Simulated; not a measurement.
# In8Pt2, RPBE: a self-consistent calculation at fixed positions

Program: an electronic-structure code (development build), plane waves with its own PAW datasets. The cell is a known structure type with other elements put in, at an estimated volume, with no exact symmetry. It was generated, and needn't be a real material.

## Input

Lengths are in Å, energies in eV and positions fractional. Keys for the starting density, mixing and convergence are left out.

```yaml
crystal:
  lattice:
    - [6.35222189, -0.00576376, 0.03660437]
    - [-0.00576376, 6.38619315, 0.06350423]
    - [0.03283671, 0.05696794, 5.55115328]
  atoms:
    - { symbol: In, position: [0.161986, 0.62143, 0.291155] }
    - { symbol: In, position: [0.326692, 0.122712, 0.216622] }
    - { symbol: In, position: [0.819003, 0.279557, 0.216944] }
    - { symbol: In, position: [0.717989, 0.811818, 0.237904] }
    - { symbol: In, position: [0.166197, 0.346024, 0.731165] }
    - { symbol: In, position: [0.333129, 0.829308, 0.773598] }
    - { symbol: In, position: [0.831942, 0.696063, 0.785538] }
    - { symbol: In, position: [0.658507, 0.18332, 0.778313] }
    - { symbol: Pt, position: [0.008131, 0.013058, 0.99579] }
    - { symbol: Pt, position: [0.444449, 0.476294, 0.981813] }
kpoints:
  mp_grid: { grid: [3, 3, 3], shift: [0.0, 0.5, 0.0] }
magnetization:
  spin_polarized: false
scf:
  occupations: { method: fermi_dirac }
  lower_state_search: "off"
hamiltonian:
  pseudopotentials: { kind: paw }
  xc: rpbe
basis:
  ecutwfc: 420
```

## Result

- Free energy: -69922.7275 eV per cell, -6992.2728 eV per atom (its zero depends on the PAW datasets)
- Energy extrapolated to zero smearing: -69922.6803 eV per cell
- Valence electrons: 140
- k-points at the start of the run: 14
- Spin: not polarised

Electrons near each atom are the smooth valence density's integral over a sphere (radii in Å: In 1.40, Pt 1.40). The spheres may overlap, only waves up to 11 Å⁻¹ are summed, and the values aren't ionic charges.

| Atom | Electrons |
|---|---|
| In 1 | 11.48 |
| In 2 | 11.61 |
| In 3 | 11.64 |
| In 4 | 11.55 |
| In 5 | 11.65 |
| In 6 | 11.55 |
| In 7 | 11.54 |
| In 8 | 11.59 |
| Pt 9 | 17.42 |
| Pt 10 | 17.28 |

Long-wave Fourier components of the smooth valence density, as its integral over the cell times exp(-iG·r), in electrons:

| h k l | d, Å | Re | Im |
|---|---|---|---|
| 0 1 0 | 6.385 | 2.07 | -3.45 |
| 1 0 0 | 6.352 | 3.56 | -4.85 |
| 0 0 1 | 5.550 | 37.8 | 2.40 |
| 1 -1 0 | 4.508 | 11.3 | 4.42 |
| 1 1 0 | 4.499 | 8.69 | 9.95 |
| 0 1 1 | 4.231 | 3.69 | -8.18 |
| 1 0 1 | 4.204 | 0.86 | -3.76 |
| 1 0 -1 | 4.155 | -4.37 | 4.48 |
| 0 1 -1 | 4.147 | 5.48 | -1.64 |
| 1 1 1 | 3.534 | 22.1 | 2.83 |
| 1 -1 -1 | 3.509 | 23.7 | -1.82 |
| 1 -1 1 | 3.489 | 24.1 | -0.45 |
| 1 1 -1 | 3.457 | 22.5 | -0.56 |
| 0 2 0 | 3.193 | -8.65 | -2.70 |

This state isn't known to be the ground state.
